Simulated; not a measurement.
# Rb2Bi2, a composed functional: a self-consistent calculation at fixed positions

Program: an electronic-structure code (development build), plane waves with its own PAW datasets. The cell is a slab in vacuum. It was generated, and needn't be a real material.

## Input

Lengths are in Å, energies in eV and positions fractional. Keys for the starting density, mixing and convergence are left out.

```yaml
crystal:
  lattice:
    - [10.070191, 0.0, 0.0]
    - [-0.121389, 11.319889, 0.0]
    - [0.0, 0.0, 12.671907]
  atoms:
    - { symbol: Rb, position: [0.252291, 0.989296, 0.221044] }
    - { symbol: Rb, position: [0.813935, 0.493359, 0.194031] }
    - { symbol: Bi, position: [0.693946, 0.988763, 0.278073] }
    - { symbol: Bi, position: [0.374471, 0.489804, 0.123823] }
kpoints:
  mp_grid: { grid: [2, 2, 1], shift: [0.0, 0.0, 0.0] }
magnetization:
  spin_polarized: false
scf:
  occupations: { method: methfessel_paxton, width: 0.1871 }
  lower_state_search: "off"
hamiltonian:
  pseudopotentials: { kind: paw }
  xc: { exchange: r2scan, correlation: pbe }
basis:
  ecutwfc: 500
```

## Result

- Free energy: -31367.9819 eV per cell, -7841.9955 eV per atom (its zero depends on the PAW datasets)
- Energy extrapolated to zero smearing: -31367.9593 eV per cell
- Valence electrons: 48
- k-points at the start of the run: 4
- Spin: not polarised

Electrons near each atom are the smooth valence density's integral over a sphere (radii in Å: Rb 1.40, Bi 1.40). The spheres may overlap, only waves up to 11 Å⁻¹ are summed, and the values aren't ionic charges.

| Atom | Electrons |
|---|---|
| Rb 1 | 7.43 |
| Rb 2 | 7.43 |
| Bi 3 | 12.69 |
| Bi 4 | 12.69 |

Long-wave Fourier components of the smooth valence density, as its integral over the cell times exp(-iG·r), in electrons:

| h k l | d, Å | Re | Im |
|---|---|---|---|
| 0 0 1 | 12.672 | 12.2 | -40.6 |
| 0 1 0 | 11.320 | -0.02 | 0.30 |
| 1 0 0 | 10.070 | -12.3 | 2.70 |
| 0 1 1 | 8.442 | -13.1 | -5.11 |
| 0 1 -1 | 8.442 | -14.2 | 3.46 |
| 1 0 1 | 7.884 | -0.11 | 0.77 |
| 1 0 -1 | 7.884 | -10.1 | -17.1 |
| 1 -1 0 | 7.564 | 2.64 | 8.06 |
| 1 1 0 | 7.484 | 1.15 | 8.34 |
| 1 -1 1 | 6.495 | 11.9 | 0.60 |
| 1 -1 -1 | 6.495 | 0.95 | 0.37 |
| 1 1 1 | 6.444 | 11.6 | 2.55 |
| 1 1 -1 | 6.444 | 0.80 | 0.13 |
| 0 0 2 | 6.336 | -24.2 | -15.7 |

This state isn't known to be the ground state.
